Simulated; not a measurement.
# CeH3, B3LYP: a self-consistent calculation at fixed positions

Program: an electronic-structure code (development build), plane waves with its own PAW datasets. The system is an isolated atom, molecule or cluster in a periodic box.

## Input

Lengths are in Å, energies in eV and positions fractional. Keys for the starting density, mixing and convergence are left out.

```yaml
crystal:
  lattice:
    - [11.372968, 0.0, 0.0]
    - [0.0, 11.372968, 0.0]
    - [0.0, 0.0, 11.372968]
  atoms:
    - { symbol: Ce, position: [0.5, 0.5, 0.5], spin: 1 }
    - { symbol: H, position: [0.68080585, 0.5, 0.574278083] }
    - { symbol: H, position: [0.409597075, 0.65658246, 0.574278083] }
    - { symbol: H, position: [0.409597075, 0.34341754, 0.574278083] }
kpoints:
  mp_grid: { grid: [1, 1, 1], shift: [0, 0, 0] }
magnetization:
  spin_polarized: true
scf:
  occupations: { method: cold, width: 0.1868 }
hamiltonian:
  pseudopotentials: { kind: paw }
  xc: b3lyp
total_charge: 1
basis:
  ecutwfc: 420
```

## Result

- Free energy: -6629.9731 eV per cell, -1657.4933 eV per atom (its zero depends on the PAW datasets)
- Valence electrons: 14
- Spin: collinear
- Total spin moment of the cell: about 0.0 μB

Electrons near each atom are the smooth valence density's integral over a sphere (radii in Å: Ce 1.40, H 0.66). The spheres may overlap, only waves up to 11 Å⁻¹ are summed, and the values aren't ionic charges. The spin moments are the program's own, from other spheres that don't overlap.

| Atom | Electrons | Spin moment, μB |
|---|---|---|
| Ce 1 | 9.10 | 0.85 |
| H 2 | 0.58 | -0.17 |
| H 3 | 0.55 | -0.34 |
| H 4 | 0.58 | -0.19 |

Long-wave Fourier components of the smooth valence density, as its integral over the cell times exp(-iG·r), in electrons:

| h k l | d, Å | Re | Im |
|---|---|---|---|
| 0 0 1 | 11.373 | -13.0 | 1.63 |
| 0 1 0 | 11.373 | -12.3 | -0.06 |
| 1 0 0 | 11.373 | -12.2 | -0.14 |
| 0 1 1 | 8.042 | 11.5 | -1.09 |
| 0 1 -1 | 8.042 | 11.4 | 1.19 |
| 1 0 1 | 8.042 | 11.4 | -1.00 |
| 1 0 -1 | 8.042 | 11.3 | 1.25 |
| 1 1 0 | 8.042 | 10.7 | -0.32 |
| 1 -1 0 | 8.042 | 10.8 | -0.42 |
| 1 1 1 | 6.566 | -9.94 | 0.99 |
| 1 1 -1 | 6.566 | -10.2 | -0.43 |
| 1 -1 1 | 6.566 | -9.93 | 1.11 |
| 1 -1 -1 | 6.566 | -10.3 | -0.38 |
| 0 0 2 | 5.686 | 10.3 | -2.58 |

This state isn't known to be the ground state.
